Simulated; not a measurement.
# H8Sc4, PBE: a self-consistent calculation at fixed positions

Program: an electronic-structure code (development build), plane waves with its own PAW datasets. The cell is a known structure type with other elements put in, then strained and with its atoms displaced. It was generated, and needn't be a real material.

## Input

Lengths are in Å, energies in eV and positions fractional. Keys for the starting density, mixing and convergence are left out.

```yaml
crystal:
  lattice:
    - [4.570267, 0.008521, 0.000174]
    - [-2.277754, 3.949737, -0.007315]
    - [0.000284, -0.013604, 7.406578]
  atoms:
    - { symbol: H, position: [0.968185, 0.010784, 0.997243] }
    - { symbol: H, position: [0.004178, 0.0284, 0.503116] }
    - { symbol: Sc, position: [0.375512, 0.709269, 0.075351] }
    - { symbol: Sc, position: [0.694557, 0.33069, 0.525509] }
    - { symbol: Sc, position: [0.342111, 0.685992, 0.443199] }
    - { symbol: Sc, position: [0.741, 0.396764, 0.956743] }
    - { symbol: H, position: [0.882866, 0.728038, 0.234314] }
    - { symbol: H, position: [0.139868, 0.81675, 0.767731] }
    - { symbol: H, position: [0.347417, 0.175224, 0.273423] }
    - { symbol: H, position: [0.209815, 0.387243, 0.76504] }
    - { symbol: H, position: [0.862312, 0.179096, 0.256441] }
    - { symbol: H, position: [0.70289, 0.863291, 0.774779] }
kpoints:
  mp_grid: { grid: [5, 5, 3], shift: [0.0, 0.0, 0.0] }
magnetization:
  spin_polarized: false
scf:
  occupations: { method: fermi_dirac }
  lower_state_search: "off"
hamiltonian:
  pseudopotentials: { kind: paw }
  xc: pbe
basis:
  ecutwfc: 420
```

## Result

- Free energy: -8662.8769 eV per cell, -721.9064 eV per atom (its zero depends on the PAW datasets)
- Energy extrapolated to zero smearing: -8662.6998 eV per cell
- Valence electrons: 52
- k-points at the start of the run: 38
- Spin: not polarised

Electrons near each atom are the smooth valence density's integral over a sphere (radii in Å: H 0.66, Sc 1.40). The spheres may overlap, only waves up to 11 Å⁻¹ are summed, and the values aren't ionic charges.

| Atom | Electrons |
|---|---|
| H 1 | 0.53 |
| H 2 | 0.53 |
| Sc 3 | 9.58 |
| Sc 4 | 9.57 |
| Sc 5 | 9.63 |
| Sc 6 | 9.51 |
| H 7 | 0.54 |
| H 8 | 0.53 |
| H 9 | 0.55 |
| H 10 | 0.52 |
| H 11 | 0.55 |
| H 12 | 0.52 |

Long-wave Fourier components of the smooth valence density, as its integral over the cell times exp(-iG·r), in electrons:

| h k l | d, Å | Re | Im |
|---|---|---|---|
| 0 0 1 | 7.407 | -0.45 | -3.66 |
| 1 0 0 | 3.963 | -9.83 | 2.99 |
| 0 1 0 | 3.954 | -12.2 | 3.17 |
| 1 -1 0 | 3.951 | -14.9 | 1.30 |
| 0 0 2 | 3.703 | 20.2 | 1.13 |
| 1 0 -1 | 3.497 | 7.44 | -1.46 |
| 0 1 -1 | 3.493 | -7.18 | 3.00 |
| 1 0 1 | 3.492 | -4.85 | 4.68 |
| 1 -1 1 | 3.489 | 7.38 | 0.93 |
| 1 -1 -1 | 3.483 | -4.59 | -1.44 |
| 0 1 1 | 3.483 | 5.00 | 1.89 |
| 1 0 -2 | 2.708 | -5.36 | 2.77 |
| 0 1 -2 | 2.708 | -9.94 | 0.81 |
| 1 -1 2 | 2.704 | -8.10 | -1.66 |

This state isn't known to be the ground state.
